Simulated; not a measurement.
# Si16Hf8, PBE: a self-consistent calculation at fixed positions

Program: an electronic-structure code (development build), plane waves with its own PAW datasets. The cell is strained, with displaced atoms. It was generated, and needn't be a real material.

## Input

Lengths are in Å, energies in eV and positions fractional. Keys for the starting density, mixing and convergence are left out.

```yaml
crystal:
  lattice:
    - [7.563591, 0.012954, 0.042072]
    - [1.85719, -7.551917, -3.803174]
    - [3.740079, -0.121983, -7.349324]
  atoms:
    - { symbol: Si, position: [0.056755, 0.127181, 0.317893] }
    - { symbol: Si, position: [0.573712, 0.114171, 0.317974] }
    - { symbol: Si, position: [0.282299, 0.127188, 0.833539] }
    - { symbol: Si, position: [0.806334, 0.097627, 0.828349] }
    - { symbol: Si, position: [0.198523, 0.872999, 0.188998] }
    - { symbol: Si, position: [0.693607, 0.882858, 0.174448] }
    - { symbol: Si, position: [0.431038, 0.864006, 0.677857] }
    - { symbol: Si, position: [0.935432, 0.879819, 0.708017] }
    - { symbol: Hf, position: [0.296027, 0.823257, 0.485521] }
    - { symbol: Hf, position: [0.046753, 0.796939, 0.983912] }
    - { symbol: Hf, position: [0.825346, 0.767908, 0.495008] }
    - { symbol: Hf, position: [0.571347, 0.784251, 0.969798] }
    - { symbol: Hf, position: [0.454354, 0.230416, 0.004231] }
    - { symbol: Hf, position: [0.181074, 0.198452, 0.544892] }
    - { symbol: Hf, position: [0.923946, 0.213096, 0.025147] }
    - { symbol: Hf, position: [0.700816, 0.217963, 0.520804] }
    - { symbol: Si, position: [0.304049, 0.471575, 0.157693] }
    - { symbol: Si, position: [0.05597, 0.512821, 0.648571] }
    - { symbol: Si, position: [0.821669, 0.482212, 0.138421] }
    - { symbol: Si, position: [0.530733, 0.496322, 0.619709] }
    - { symbol: Si, position: [0.430685, 0.51419, 0.357378] }
    - { symbol: Si, position: [0.181263, 0.495914, 0.861373] }
    - { symbol: Si, position: [0.942973, 0.509686, 0.354287] }
    - { symbol: Si, position: [0.70411, 0.504921, 0.869724] }
kpoints:
  mp_grid: { grid: [3, 3, 3], shift: [0.5, 0.5, 0.0] }
magnetization:
  spin_polarized: false
scf:
  occupations: { method: fermi_dirac, width: 0.0551 }
  lower_state_search: "off"
hamiltonian:
  pseudopotentials: { kind: paw }
  xc: pbe
basis:
  ecutwfc: 420
```

## Result

- Free energy: -135953.0759 eV per cell, -5664.7115 eV per atom (its zero depends on the PAW datasets)
- Energy extrapolated to zero smearing: -135953.0468 eV per cell
- Valence electrons: 272
- k-points at the start of the run: 14
- Spin: not polarised

Electrons near each atom are the smooth valence density's integral over a sphere (radii in Å: Si 1.40, Hf 1.40). The spheres may overlap, only waves up to 11 Å⁻¹ are summed, and the values aren't ionic charges.

| Atom | Electrons |
|---|---|
| Si 1 | 3.42 |
| Si 2 | 3.49 |
| Si 3 | 3.47 |
| Si 4 | 3.75 |
| Si 5 | 3.42 |
| Si 6 | 3.53 |
| Si 7 | 3.51 |
| Si 8 | 3.73 |
| Hf 9 | 24.18 |
| Hf 10 | 24.16 |
| Hf 11 | 24.06 |
| Hf 12 | 24.08 |
| Hf 13 | 24.05 |
| Hf 14 | 24.06 |
| Hf 15 | 24.18 |
| Hf 16 | 24.07 |
| Si 17 | 3.39 |
| Si 18 | 3.57 |
| Si 19 | 3.46 |
| Si 20 | 3.36 |
| Si 21 | 3.37 |
| Si 22 | 3.51 |
| Si 23 | 3.43 |
| Si 24 | 3.50 |

Long-wave Fourier components of the smooth valence density, as its integral over the cell times exp(-iG·r), in electrons:

| h k l | d, Å | Re | Im |
|---|---|---|---|
| 0 1 0 | 7.487 | 39.3 | -1.43 |
| 1 0 0 | 6.759 | 7.70 | 6.50 |
| 0 1 1 | 6.702 | -4.15 | 0.94 |
| 0 0 1 | 6.522 | 1.15 | 8.62 |
| 1 1 1 | 6.144 | 2.44 | 5.37 |
| 1 0 1 | 6.085 | -3.21 | 6.51 |
| 1 -1 0 | 5.064 | 2.32 | -11.2 |
| 1 1 0 | 4.971 | 4.87 | -2.05 |
| 0 2 1 | 4.200 | -4.23 | -1.32 |
| 1 1 2 | 4.098 | 2.11 | -1.53 |
| 0 1 -1 | 4.068 | -3.83 | -3.90 |
| 1 2 1 | 4.027 | 2.68 | 8.57 |
| 1 -1 -1 | 4.022 | 4.81 | 2.37 |
| 1 -1 1 | 3.978 | 5.08 | 15.4 |

This state isn't known to be the ground state.
